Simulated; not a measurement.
# Hf2Te2Ge2, PBE: a self-consistent calculation at fixed positions

Program: an electronic-structure code (development build), plane waves with its own PAW datasets. The cell is disordered. It was generated, and needn't be a real material.

## Input

Lengths are in Å, energies in eV and positions fractional. Keys for the starting density, mixing and convergence are left out.

```yaml
crystal:
  lattice:
    - [4.983895, -0.241437, -0.111421]
    - [-0.530971, 5.533615, 0.9818]
    - [-0.496143, -0.624422, 5.19337]
  atoms:
    - { symbol: Hf, position: [0.301981, 0.838007, 0.7474] }
    - { symbol: Hf, position: [0.213675, 0.155316, 0.224535] }
    - { symbol: Te, position: [0.762044, 0.436666, 0.383004] }
    - { symbol: Te, position: [0.677536, 0.296063, 0.885324] }
    - { symbol: Ge, position: [0.819206, 0.772146, 0.014475] }
    - { symbol: Ge, position: [0.164584, 0.328885, 0.710545] }
kpoints:
  mp_grid: { grid: [4, 3, 4], shift: [0.5, 0.5, 0.0] }
magnetization:
  spin_polarized: false
scf:
  occupations: { method: fermi_dirac }
  lower_state_search: "off"
hamiltonian:
  pseudopotentials: { kind: paw }
  xc: pbe
basis:
  ecutwfc: 420
```

## Result

- Free energy: -53988.9652 eV per cell, -8998.1609 eV per atom (its zero depends on the PAW datasets)
- Energy extrapolated to zero smearing: -53988.8832 eV per cell
- Valence electrons: 112
- k-points at the start of the run: 24
- Spin: not polarised

Electrons near each atom are the smooth valence density's integral over a sphere (radii in Å: Hf 1.40, Te 1.40, Ge 1.40). The spheres may overlap, only waves up to 11 Å⁻¹ are summed, and the values aren't ionic charges.

| Atom | Electrons |
|---|---|
| Hf 1 | 23.79 |
| Hf 2 | 23.86 |
| Te 3 | 14.34 |
| Te 4 | 14.38 |
| Ge 5 | 12.98 |
| Ge 6 | 13.25 |

Long-wave Fourier components of the smooth valence density, as its integral over the cell times exp(-iG·r), in electrons:

| h k l | d, Å | Re | Im |
|---|---|---|---|
| 0 1 0 | 5.579 | 4.42 | -16.1 |
| 0 0 1 | 5.216 | 12.4 | 10.8 |
| 1 0 0 | 4.912 | 4.42 | -17.3 |
| 1 -1 0 | 3.971 | 1.91 | -23.5 |
| 0 1 1 | 3.907 | -8.99 | 4.58 |
| 1 0 -1 | 3.774 | -10.8 | 18.1 |
| 0 1 -1 | 3.720 | 27.8 | 6.38 |
| 1 1 0 | 3.456 | -6.38 | -31.3 |
| 1 0 1 | 3.406 | 9.85 | -0.72 |
| 1 -1 -1 | 3.356 | 22.1 | 28.1 |
| 1 -1 1 | 2.994 | -3.14 | -34.8 |
| 1 1 -1 | 2.938 | 2.22 | -6.71 |
| 1 1 1 | 2.827 | -7.98 | 27.9 |
| 0 2 0 | 2.789 | -28.6 | 20.7 |

This state isn't known to be the ground state.
